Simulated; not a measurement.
# CdNa4Cl2, r2SCAN with spin-orbit coupling: a self-consistent calculation at fixed positions

Program: an electronic-structure code (development build), plane waves with its own PAW datasets. The cell is a known structure type with other elements put in, at an estimated volume. It was generated, and needn't be a real material.

## Input

Lengths are in Å, energies in eV and positions fractional. Keys for the starting density, mixing and convergence are left out.

```yaml
crystal:
  lattice:
    - [2.919636, 5.056957, 0.0]
    - [-2.919636, 5.056957, 0.0]
    - [-2.919636, 1.685649, 9.245259]
  atoms:
    - { symbol: Cd, position: [0.0, 0.0, 0.0] }
    - { symbol: Na, position: [0.3921, 0.2158, 0.1763] }
    - { symbol: Na, position: [0.6079, 0.7842, 0.8237] }
    - { symbol: Cl, position: [0.0884, 0.8232, 0.2652] }
    - { symbol: Cl, position: [0.9116, 0.1768, 0.7348] }
    - { symbol: Na, position: [0.208, 0.584, 0.624] }
    - { symbol: Na, position: [0.792, 0.416, 0.376] }
kpoints:
  mp_grid: { grid: [4, 4, 2], shift: [0.0, 0.0, 0.0] }
magnetization:
  noncollinear: true
  spin_orbit: true
scf:
  occupations: { method: fermi_dirac }
hamiltonian:
  pseudopotentials: { kind: paw_fr }
  xc: r2scan
basis:
  ecutwfc: 500
```

## Result

- Free energy: -16383.9720 eV per cell, -2340.5674 eV per atom (its zero depends on the PAW datasets)
- Energy extrapolated to zero smearing: -16383.9091 eV per cell
- Valence electrons: 70
- k-points at the start of the run: 14
- Spin: spinor wavefunctions, with every site's spin moment under 0.01 μB

Electrons near each atom are the smooth valence density's integral over a sphere (radii in Å: Cd 1.40, Na 1.40, Cl 1.28). The spheres may overlap, only waves up to 11 Å⁻¹ are summed, and the values aren't ionic charges.

| Atom | Electrons |
|---|---|
| Cd 1 | 18.69 |
| Na 2 | 8.12 |
| Na 3 | 8.12 |
| Cl 4 | 6.21 |
| Cl 5 | 6.21 |
| Na 6 | 8.10 |
| Na 7 | 8.10 |

Long-wave Fourier components of the smooth valence density, as its integral over the cell times exp(-iG·r), in electrons:

| h k l | d, Å | Re | Im |
|---|---|---|---|
| 0 0 1 | 9.245 | 13.4 | 0.00 |
| 0 1 1 | 4.975 | 18.4 | 0.00 |
| 1 1 0 | 4.975 | 18.4 | 0.00 |
| 1 0 0 | 4.975 | 18.4 | 0.00 |
| 0 1 0 | 4.751 | 11.6 | 0.00 |
| 1 0 -1 | 4.751 | 11.7 | 0.00 |
| 1 1 1 | 4.751 | 11.7 | 0.00 |
| 0 0 2 | 4.623 | -2.36 | 0.00 |
| 0 1 2 | 4.086 | 3.70 | 0.00 |
| 1 0 1 | 4.086 | 3.70 | 0.00 |
| 1 1 -1 | 4.086 | 3.70 | 0.00 |
| 0 1 -1 | 3.737 | 34.2 | 0.00 |
| 1 1 2 | 3.737 | 34.2 | 0.00 |
| 1 0 -2 | 3.737 | 34.2 | 0.00 |

A later search on this cell and these settings reached a state 4.0 meV per atom lower, so the state above isn't the ground state.
